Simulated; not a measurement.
# Pt3BPr, PBE: a self-consistent calculation at fixed positions

Program: an electronic-structure code (development build), plane waves with its own PAW datasets. The cell is strained, with displaced atoms. It was generated, and needn't be a real material.

## Input

Lengths are in Å, energies in eV and positions fractional. Keys for the starting density, mixing and convergence are left out.

```yaml
crystal:
  lattice:
    - [4.066376, 0.040581, 0.03459]
    - [0.040581, 3.9125, 0.049403]
    - [0.04382, 0.062586, 4.900761]
  atoms:
    - { symbol: Pt, position: [0.988348, 0.504888, 0.479387] }
    - { symbol: Pt, position: [0.475206, 0.982012, 0.453496] }
    - { symbol: B, position: [0.49599, 0.452246, 0.674202] }
    - { symbol: Pr, position: [0.955754, 0.008662, 0.001387] }
    - { symbol: Pt, position: [0.516524, 0.50042, 0.119505] }
kpoints:
  mp_grid: { grid: [5, 5, 4], shift: [0.5, 0.5, 0.5] }
magnetization:
  spin_polarized: false
scf:
  occupations: { method: fermi_dirac }
  lower_state_search: "off"
hamiltonian:
  pseudopotentials: { kind: paw }
  xc: pbe
basis:
  ecutwfc: 420
```

## Result

- Free energy: -44662.2590 eV per cell, -8932.4518 eV per atom (its zero depends on the PAW datasets)
- Energy extrapolated to zero smearing: -44662.0586 eV per cell
- Valence electrons: 70
- k-points at the start of the run: 50
- Spin: not polarised

Electrons near each atom are the smooth valence density's integral over a sphere (radii in Å: Pt 1.40, B 1.15, Pr 1.40). The spheres may overlap, only waves up to 11 Å⁻¹ are summed, and the values aren't ionic charges.

| Atom | Electrons |
|---|---|
| Pt 1 | 17.22 |
| Pt 2 | 17.33 |
| B 3 | 2.95 |
| Pr 4 | 10.62 |
| Pt 5 | 17.46 |

Long-wave Fourier components of the smooth valence density, as its integral over the cell times exp(-iG·r), in electrons:

| h k l | d, Å | Re | Im |
|---|---|---|---|
| 0 0 1 | 4.899 | -9.72 | -14.3 |
| 1 0 0 | 4.065 | -7.59 | 2.46 |
| 0 1 0 | 3.911 | -7.40 | 0.95 |
| 1 0 1 | 3.155 | -1.94 | 11.5 |
| 1 0 -1 | 3.103 | -2.90 | -4.60 |
| 0 1 1 | 3.095 | -0.58 | 2.88 |
| 0 1 -1 | 3.020 | -2.20 | -6.06 |
| 1 1 0 | 2.847 | -3.81 | -2.73 |
| 1 -1 0 | 2.791 | -4.26 | -1.21 |
| 1 1 1 | 2.495 | 25.4 | 1.05 |
| 0 0 2 | 2.450 | 19.6 | -2.52 |
| 1 -1 -1 | 2.431 | 26.8 | 3.50 |
| 1 1 -1 | 2.430 | 27.6 | 4.20 |
| 1 -1 1 | 2.418 | 25.4 | 0.43 |

This state isn't known to be the ground state.
